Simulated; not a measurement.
# N5P3, r2SCAN: a self-consistent calculation at fixed positions

Program: an electronic-structure code (development build), plane waves with its own PAW datasets. The cell is strained, with displaced atoms. It was generated, and needn't be a real material.

## Input

Lengths are in Å, energies in eV and positions fractional. Keys for the starting density, mixing and convergence are left out.

```yaml
crystal:
  lattice:
    - [-0.10163, 2.598481, -0.054866]
    - [0.03619, -0.09239, 4.55876]
    - [6.144534, 1.095123, -2.25388]
  atoms:
    - { symbol: "N", position: [0.146856, 0.987909, 0.783454] }
    - { symbol: "N", position: [0.931917, 0.199348, 0.213022] }
    - { symbol: "N", position: [0.524693, 0.524142, 0.996865] }
    - { symbol: P, position: [0.661147, 0.791461, 0.633272] }
    - { symbol: P, position: [0.319614, 0.116536, 0.35373] }
    - { symbol: P, position: [0.069859, 0.339961, 0.982818] }
    - { symbol: "N", position: [0.741546, 0.971208, 0.473036] }
    - { symbol: "N", position: [0.243786, 0.524575, 0.537303] }
kpoints:
  mp_grid: { grid: [7, 4, 3], shift: [0.0, 0.0, 0.5] }
magnetization:
  spin_polarized: false
scf:
  occupations: { method: gaussian, width: 0.0252 }
  lower_state_search: "off"
hamiltonian:
  pseudopotentials: { kind: paw }
  xc: r2scan
basis:
  ecutwfc: 500
```

## Result

- Free energy: -4201.2709 eV per cell, -525.1589 eV per atom (its zero depends on the PAW datasets)
- Energy extrapolated to zero smearing: -4201.2709 eV per cell
- Valence electrons: 40
- k-points at the start of the run: 43
- Spin: not polarised

Electrons near each atom are the smooth valence density's integral over a sphere (radii in Å: N 1.02, P 1.39). The spheres may overlap, only waves up to 11 Å⁻¹ are summed, and the values aren't ionic charges.

| Atom | Electrons |
|---|---|
| N 1 | 5.53 |
| N 2 | 5.40 |
| N 3 | 5.58 |
| P 4 | 8.29 |
| P 5 | 7.20 |
| P 6 | 7.83 |
| N 7 | 5.60 |
| N 8 | 5.35 |

Long-wave Fourier components of the smooth valence density, as its integral over the cell times exp(-iG·r), in electrons:

| h k l | d, Å | Re | Im |
|---|---|---|---|
| 0 0 1 | 6.199 | -3.49 | 0.63 |
| 0 1 0 | 4.295 | 2.53 | -3.08 |
| 0 1 -1 | 4.257 | 1.26 | -4.32 |
| 0 0 2 | 3.099 | 4.74 | -0.15 |
| 0 1 1 | 3.082 | -9.90 | -2.95 |
| 0 1 -2 | 3.040 | -9.93 | -0.82 |
| 1 0 0 | 2.577 | 1.45 | -1.26 |
| 1 0 1 | 2.497 | 3.06 | -1.18 |
| 1 -1 1 | 2.292 | 6.35 | -2.67 |
| 0 2 -1 | 2.278 | 0.33 | -4.56 |
| 1 0 -1 | 2.277 | -4.04 | 0.55 |
| 1 1 0 | 2.214 | 4.02 | -0.13 |
| 1 -1 0 | 2.206 | 4.21 | 5.94 |
| 0 1 2 | 2.191 | -5.85 | 5.42 |

This state isn't known to be the ground state.
